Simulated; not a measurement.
# Au2Tm2Sn2, r2SCAN: a self-consistent calculation at fixed positions

Program: an electronic-structure code (development build), plane waves with its own PAW datasets. The cell is strained, with displaced atoms. It was generated, and needn't be a real material.

## Input

Lengths are in Å, energies in eV and positions fractional. Keys for the starting density, mixing and convergence are left out.

```yaml
crystal:
  lattice:
    - [-3.323678, 0.117096, 3.367585]
    - [3.297645, -0.024764, 3.341551]
    - [-0.14186, 6.873151, 0.092332]
  atoms:
    - { symbol: Au, position: [0.980518, 0.462371, 0.256217], spin: 0.0 }
    - { symbol: Au, position: [0.5115, 0.004521, 0.770099], spin: 0.0 }
    - { symbol: Tm, position: [0.031434, 0.972512, 0.50316], spin: 2.0 }
    - { symbol: Tm, position: [0.466914, 0.497503, 0.972882], spin: 2.0 }
    - { symbol: Sn, position: [0.032837, 0.938168, 0.997684], spin: 0.0 }
    - { symbol: Sn, position: [0.47881, 0.522338, 0.491156], spin: 0.0 }
kpoints:
  mp_grid: { grid: [4, 4, 3], shift: [0.5, 0.0, 0.5] }
magnetization:
  spin_polarized: true
scf:
  occupations: { method: fermi_dirac }
hamiltonian:
  pseudopotentials: { kind: paw }
  xc: r2scan
basis:
  ecutwfc: 500
```

## Result

- Free energy: -64254.4105 eV per cell, -10709.0684 eV per atom (its zero depends on the PAW datasets)
- Energy extrapolated to zero smearing: -64254.3164 eV per cell
- Valence electrons: 112
- k-points at the start of the run: 24
- Spin: collinear
- Total spin moment of the cell: about 3.4 μB

Electrons near each atom are the smooth valence density's integral over a sphere (radii in Å: Au 1.40, Tm 1.40, Sn 1.40). The spheres may overlap, only waves up to 11 Å⁻¹ are summed, and the values aren't ionic charges. The spin moments are the program's own, from other spheres that don't overlap.

| Atom | Electrons | Spin moment, μB |
|---|---|---|
| Au 1 | 17.97 | 0.00 |
| Au 2 | 18.07 | 0.00 |
| Tm 3 | 20.75 | 1.64 |
| Tm 4 | 20.84 | 1.65 |
| Sn 5 | 12.31 | 0.01 |
| Sn 6 | 12.29 | 0.00 |

Long-wave Fourier components of the smooth valence density, as its integral over the cell times exp(-iG·r), in electrons:

| h k l | d, Å | Re | Im |
|---|---|---|---|
| 0 0 1 | 6.867 | 1.22 | 3.32 |
| 1 0 0 | 4.727 | -0.18 | -8.39 |
| 0 1 0 | 4.694 | -0.57 | 4.56 |
| 1 0 1 | 3.986 | -16.2 | -31.2 |
| 0 1 -1 | 3.895 | -10.9 | -26.7 |
| 0 1 1 | 3.856 | -16.6 | 24.8 |
| 1 0 -1 | 3.808 | -18.7 | 28.8 |
| 0 0 2 | 3.433 | 25.1 | 10.5 |
| 1 1 0 | 3.354 | 25.8 | 1.65 |
| 1 -1 0 | 3.308 | 22.0 | -3.35 |
| 1 1 1 | 3.046 | -7.73 | 7.73 |
| 1 -1 1 | 3.031 | -0.92 | 4.46 |
| 1 1 -1 | 2.982 | 4.05 | 3.67 |
| 1 -1 -1 | 2.933 | -2.16 | -0.69 |

This state isn't known to be the ground state. An open f shell has many self-consistent states, and a run often ends in a higher one.
